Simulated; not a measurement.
# Br2Yb2O2, a composed functional: a self-consistent calculation at fixed positions

Program: an electronic-structure code (development build), plane waves with its own PAW datasets. The cell matches entry 1542172 of the Crystallography Open Database, at 0.991 times its volume per atom.

## Input

Lengths are in Å, energies in eV and positions fractional. Keys for the starting density, mixing and convergence are left out.

```yaml
crystal:
  lattice:
    - [3.773083, 0.0, 0.0]
    - [0.0, 3.773083, 0.0]
    - [0.0, 0.0, 8.283496]
  atoms:
    - { symbol: Br, position: [0.0, 0.5, 0.67] }
    - { symbol: Br, position: [0.5, 0.0, 0.33] }
    - { symbol: Yb, position: [0.0, 0.5, 0.133], spin: 1.0 }
    - { symbol: Yb, position: [0.5, 0.0, 0.867], spin: 1.0 }
    - { symbol: O, position: [0.0, 0.0, 0.0] }
    - { symbol: O, position: [0.5, 0.5, 0.0] }
kpoints:
  mp_grid: { grid: [3, 3, 1], shift: [0, 0, 0] }
magnetization:
  spin_polarized: true
scf:
  occupations: { method: fermi_dirac }
hamiltonian:
  pseudopotentials: { kind: paw }
  xc:
    exchange: pbe
    correlation: pbe
    exx: { coeff: 0.11, omega: 0.16 }
basis:
  ecutwfc: 420
```

## Result

The hybrid ran on the mesh above. Its free energy and density were then corrected to a 5×5×2 mesh, by adding the change that a PBE run showed between the two meshes.

- Free energy: -34301.5530 eV per cell, -5716.9255 eV per atom (its zero depends on the PAW datasets)
- Valence electrons: 74
- k-points at the start of the run: 3
- Spin: collinear
- Total spin moment of the cell: about 2.0 μB

Electrons near each atom are the smooth valence density's integral over a sphere (radii in Å: Br 1.40, Yb 1.40, O 0.95). The spheres may overlap, only waves up to 11 Å⁻¹ are summed, and the values aren't ionic charges. The spin moments are the program's own, from other spheres that don't overlap.

| Atom | Electrons | Spin moment, μB |
|---|---|---|
| Br 1 | 6.13 | 0.00 |
| Br 2 | 6.13 | 0.00 |
| Yb 3 | 22.08 | 0.94 |
| Yb 4 | 22.08 | 0.94 |
| O 5 | 5.82 | 0.05 |
| O 6 | 5.82 | 0.05 |

Long-wave Fourier components of the smooth valence density, as its integral over the cell times exp(-iG·r), in electrons:

| h k l | d, Å | Re | Im |
|---|---|---|---|
| 0 0 1 | 8.284 | 35.7 | 0.00 |
| 0 0 2 | 4.142 | 2.13 | 0.00 |
| 0 1 1 | 3.434 | 0.00 | 19.5 |
| 0 1 -1 | 3.434 | 0.00 | -19.5 |
| 1 0 1 | 3.434 | 0.00 | -19.5 |
| 1 0 -1 | 3.434 | 0.00 | 19.5 |
| 0 1 2 | 2.789 | 0.00 | 35.2 |
| 0 1 -2 | 2.789 | 0.00 | -35.2 |
| 1 0 2 | 2.789 | 0.00 | -35.2 |
| 1 0 -2 | 2.789 | 0.00 | 35.2 |
| 0 0 3 | 2.761 | -11.6 | 0.00 |
| 1 1 0 | 2.668 | -26.1 | 0.00 |
| 1 -1 0 | 2.668 | -26.1 | 0.00 |
| 1 1 1 | 2.539 | -9.60 | 0.00 |

This state isn't known to be the ground state.
